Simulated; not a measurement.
# Pt10Eu2, PBE: a self-consistent calculation at fixed positions

Program: an electronic-structure code (development build), plane waves with its own PAW datasets. The cell is a known structure type with other elements put in, at an estimated volume. It was generated, and needn't be a real material.

## Input

Lengths are in Å, energies in eV and positions fractional. Keys for the starting density, mixing and convergence are left out.

```yaml
crystal:
  lattice:
    - [2.6857868, 4.65192126, 0.0]
    - [-2.6857868, 4.65192126, 4.40727216]
    - [5.37157361, 0.0, 4.40727216]
  atoms:
    - { symbol: Pt, position: [0.0, 0.6667, 0.3333], spin: 0.0 }
    - { symbol: Pt, position: [0.5, 0.1667, 0.8333], spin: 0.0 }
    - { symbol: Pt, position: [0.49995, 0.83335, 0.16665], spin: 0.0 }
    - { symbol: Pt, position: [0.99995, 0.33335, 0.66665], spin: 0.0 }
    - { symbol: Eu, position: [0.0, 0.0, 0.0], spin: 7.0 }
    - { symbol: Eu, position: [0.5, 0.5, 0.5], spin: -7.0 }
    - { symbol: Pt, position: [0.0, 0.0, 0.5], spin: 0.0 }
    - { symbol: Pt, position: [0.5, 0.5, 0.0], spin: 0.0 }
    - { symbol: Pt, position: [0.25, 0.25, 0.25], spin: 0.0 }
    - { symbol: Pt, position: [0.75, 0.75, 0.75], spin: 0.0 }
    - { symbol: Pt, position: [0.0, 0.5, 0.0], spin: 0.0 }
    - { symbol: Pt, position: [0.5, 0.0, 0.5], spin: 0.0 }
kpoints:
  mp_grid: { grid: [4, 3, 3], shift: [0.0, 0.5, 0.5] }
magnetization:
  spin_polarized: true
scf:
  occupations: { method: gaussian, width: 0.0375 }
hamiltonian:
  pseudopotentials: { kind: paw }
  xc: pbe
basis:
  ecutwfc: 420
```

## Result

- Free energy: -142770.3080 eV per cell, -11897.5257 eV per atom (its zero depends on the PAW datasets)
- Energy extrapolated to zero smearing: -142770.3017 eV per cell
- Valence electrons: 214
- k-points at the start of the run: 19
- Spin: collinear

Electrons near each atom are the smooth valence density's integral over a sphere (radii in Å: Pt 1.40, Eu 1.40). The spheres may overlap, only waves up to 11 Å⁻¹ are summed, and the values aren't ionic charges. The spin moments are the program's own, from other spheres that don't overlap.

| Atom | Electrons | Spin moment, μB |
|---|---|---|
| Pt 1 | 17.10 | 0.00 |
| Pt 2 | 17.10 | 0.00 |
| Pt 3 | 17.10 | 0.00 |
| Pt 4 | 17.10 | 0.00 |
| Eu 5 | 14.75 | 6.56 |
| Eu 6 | 14.75 | -6.57 |
| Pt 7 | 17.13 | 0.00 |
| Pt 8 | 17.13 | 0.00 |
| Pt 9 | 17.13 | 0.00 |
| Pt 10 | 17.13 | 0.00 |
| Pt 11 | 17.13 | 0.00 |
| Pt 12 | 17.13 | 0.00 |

Long-wave Fourier components of the smooth valence density, as its integral over the cell times exp(-iG·r), in electrons:

| h k l | d, Å | Re | Im |
|---|---|---|---|
| 1 1 0 | 4.652 | -31.8 | 0.00 |
| 0 1 -1 | 4.652 | -31.8 | 0.01 |
| 1 0 1 | 4.652 | -31.8 | -0.01 |
| 0 1 1 | 4.407 | -2.66 | 0.00 |
| 1 0 -1 | 3.199 | 20.3 | 0.00 |
| 1 2 1 | 3.199 | 20.3 | 0.00 |
| 0 2 0 | 3.199 | 20.4 | 0.01 |
| 0 0 2 | 3.199 | 20.4 | -0.01 |
| 1 -1 0 | 3.199 | 20.3 | -0.01 |
| 1 1 2 | 3.199 | 20.3 | -0.01 |
| 1 2 -1 | 2.686 | 36.3 | -0.01 |
| 2 1 1 | 2.686 | 36.3 | 0.01 |
| 1 -1 2 | 2.686 | 36.3 | 0.02 |
| 2 2 0 | 2.326 | 46.8 | 0.00 |

This state isn't known to be the ground state.
